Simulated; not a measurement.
# NbCrF6, r2SCAN: a self-consistent calculation at fixed positions

Program: an electronic-structure code (development build), plane waves with its own PAW datasets. The cell is strained, with displaced atoms. It was generated, and needn't be a real material.

## Input

Lengths are in Å, energies in eV and positions fractional. Keys for the starting density, mixing and convergence are left out.

```yaml
crystal:
  lattice:
    - [0.010069, 5.511555, 0.008594]
    - [5.451034, 0.010069, 0.006953]
    - [2.725247, 2.754256, -4.167125]
  atoms:
    - { symbol: Nb, position: [0.001309, 0.982811, 0.017709] }
    - { symbol: Cr, position: [0.515771, 0.52826, 0.99558] }
    - { symbol: F, position: [0.268912, 0.245156, 0.987941] }
    - { symbol: F, position: [0.240022, 0.727341, 0.006485] }
    - { symbol: F, position: [0.786373, 0.743504, 0.973363] }
    - { symbol: F, position: [0.755428, 0.23108, 0.011203] }
    - { symbol: F, position: [0.241764, 0.230886, 0.565859] }
    - { symbol: F, position: [0.789852, 0.812704, 0.426229] }
kpoints:
  mp_grid: { grid: [4, 4, 4], shift: [0.5, 0.5, 0.0] }
magnetization:
  spin_polarized: false
scf:
  occupations: { method: cold, width: 0.0933 }
  lower_state_search: "off"
hamiltonian:
  pseudopotentials: { kind: paw }
  xc: r2scan
basis:
  ecutwfc: 500
```

## Result

- Free energy: -12807.1446 eV per cell, -1600.8931 eV per atom (its zero depends on the PAW datasets)
- Energy extrapolated to zero smearing: -12807.1475 eV per cell
- Valence electrons: 69
- k-points at the start of the run: 32
- Spin: not polarised

Electrons near each atom are the smooth valence density's integral over a sphere (radii in Å: Nb 1.40, Cr 1.40, F 0.96). The spheres may overlap, only waves up to 11 Å⁻¹ are summed, and the values aren't ionic charges.

| Atom | Electrons |
|---|---|
| Nb 1 | 12.85 |
| Cr 2 | 13.73 |
| F 3 | 6.79 |
| F 4 | 6.85 |
| F 5 | 6.85 |
| F 6 | 6.81 |
| F 7 | 6.79 |
| F 8 | 6.90 |

Long-wave Fourier components of the smooth valence density, as its integral over the cell times exp(-iG·r), in electrons:

| h k l | d, Å | Re | Im |
|---|---|---|---|
| 1 0 0 | 4.606 | 1.06 | 0.66 |
| 1 0 1 | 4.593 | 2.30 | -0.52 |
| 0 1 0 | 4.570 | 0.92 | 2.38 |
| 0 1 1 | 4.559 | -0.75 | 1.29 |
| 0 0 1 | 4.175 | 33.1 | -0.08 |
| 1 1 1 | 3.883 | 30.4 | -4.01 |
| 1 -1 0 | 3.869 | 30.7 | -0.78 |
| 1 1 0 | 2.849 | 5.47 | 3.42 |
| 1 -1 -1 | 2.838 | 4.66 | -2.48 |
| 1 1 2 | 2.837 | 5.76 | -1.77 |
| 1 -1 1 | 2.837 | 6.13 | -0.11 |
| 2 0 1 | 2.756 | 4.40 | -1.46 |
| 0 2 1 | 2.725 | 3.94 | -8.89 |
| 1 0 -1 | 2.488 | -6.96 | 2.07 |

This state isn't known to be the ground state.
